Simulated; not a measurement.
# H4Ti2Fe2, PBE: a self-consistent calculation at fixed positions

Program: an electronic-structure code (development build), plane waves with its own PAW datasets. The cell matches entry 1525207 of the Crystallography Open Database, at 1.027 times its volume per atom.

## Input

Lengths are in Å, energies in eV and positions fractional. Keys for the starting density, mixing and convergence are left out.

```yaml
crystal:
  lattice:
    - [4.750007, 0.0, 0.0]
    - [-0.581634, 4.703082, 0.0]
    - [0.0, 0.0, 2.860295]
  atoms:
    - { symbol: H, position: [0.0, 0.0, 0.0] }
    - { symbol: Ti, position: [0.274, 0.231, 0.5] }
    - { symbol: Ti, position: [0.726, 0.769, 0.5] }
    - { symbol: H, position: [0.5, 0.0, 0.0] }
    - { symbol: H, position: [0.0, 0.5, 0.5] }
    - { symbol: H, position: [0.5, 0.5, 0.0] }
    - { symbol: Fe, position: [0.2, 0.736, 0.0] }
    - { symbol: Fe, position: [0.8, 0.264, 0.0] }
kpoints:
  mp_grid: { grid: [4, 4, 6], shift: [0.5, 0.0, 0.0] }
magnetization:
  spin_polarized: false
scf:
  occupations: { method: fermi_dirac }
  lower_state_search: "off"
hamiltonian:
  pseudopotentials: { kind: paw }
  xc: pbe
basis:
  ecutwfc: 420
```

## Result

- Free energy: -14025.7097 eV per cell, -1753.2137 eV per atom (its zero depends on the PAW datasets)
- Energy extrapolated to zero smearing: -14025.6106 eV per cell
- Valence electrons: 60
- k-points at the start of the run: 32
- Spin: not polarised

Electrons near each atom are the smooth valence density's integral over a sphere (radii in Å: H 0.66, Ti 1.40, Fe 1.40). The spheres may overlap, only waves up to 11 Å⁻¹ are summed, and the values aren't ionic charges.

| Atom | Electrons |
|---|---|
| H 1 | 0.76 |
| Ti 2 | 11.07 |
| Ti 3 | 11.07 |
| H 4 | 0.70 |
| H 5 | 0.69 |
| H 6 | 0.68 |
| Fe 7 | 16.06 |
| Fe 8 | 16.06 |

Long-wave Fourier components of the smooth valence density, as its integral over the cell times exp(-iG·r), in electrons:

| h k l | d, Å | Re | Im |
|---|---|---|---|
| 1 0 0 | 4.714 | 5.71 | 0.00 |
| 0 1 0 | 4.703 | -0.14 | 0.00 |
| 1 -1 0 | 3.555 | -8.53 | 0.00 |
| 1 1 0 | 3.142 | 6.59 | 0.00 |
| 0 0 1 | 2.860 | 9.54 | 0.00 |
| 1 0 1 | 2.445 | 6.94 | 0.00 |
| 1 0 -1 | 2.445 | 6.94 | 0.00 |
| 0 1 1 | 2.444 | -2.13 | 0.00 |
| 0 1 -1 | 2.444 | -2.13 | 0.00 |
| 2 0 0 | 2.357 | -24.8 | 0.00 |
| 0 2 0 | 2.352 | -28.3 | 0.00 |
| 1 -1 1 | 2.228 | -27.6 | 0.00 |
| 1 -1 -1 | 2.228 | -27.6 | 0.00 |
| 2 -1 0 | 2.219 | -13.9 | 0.00 |

This state isn't known to be the ground state.
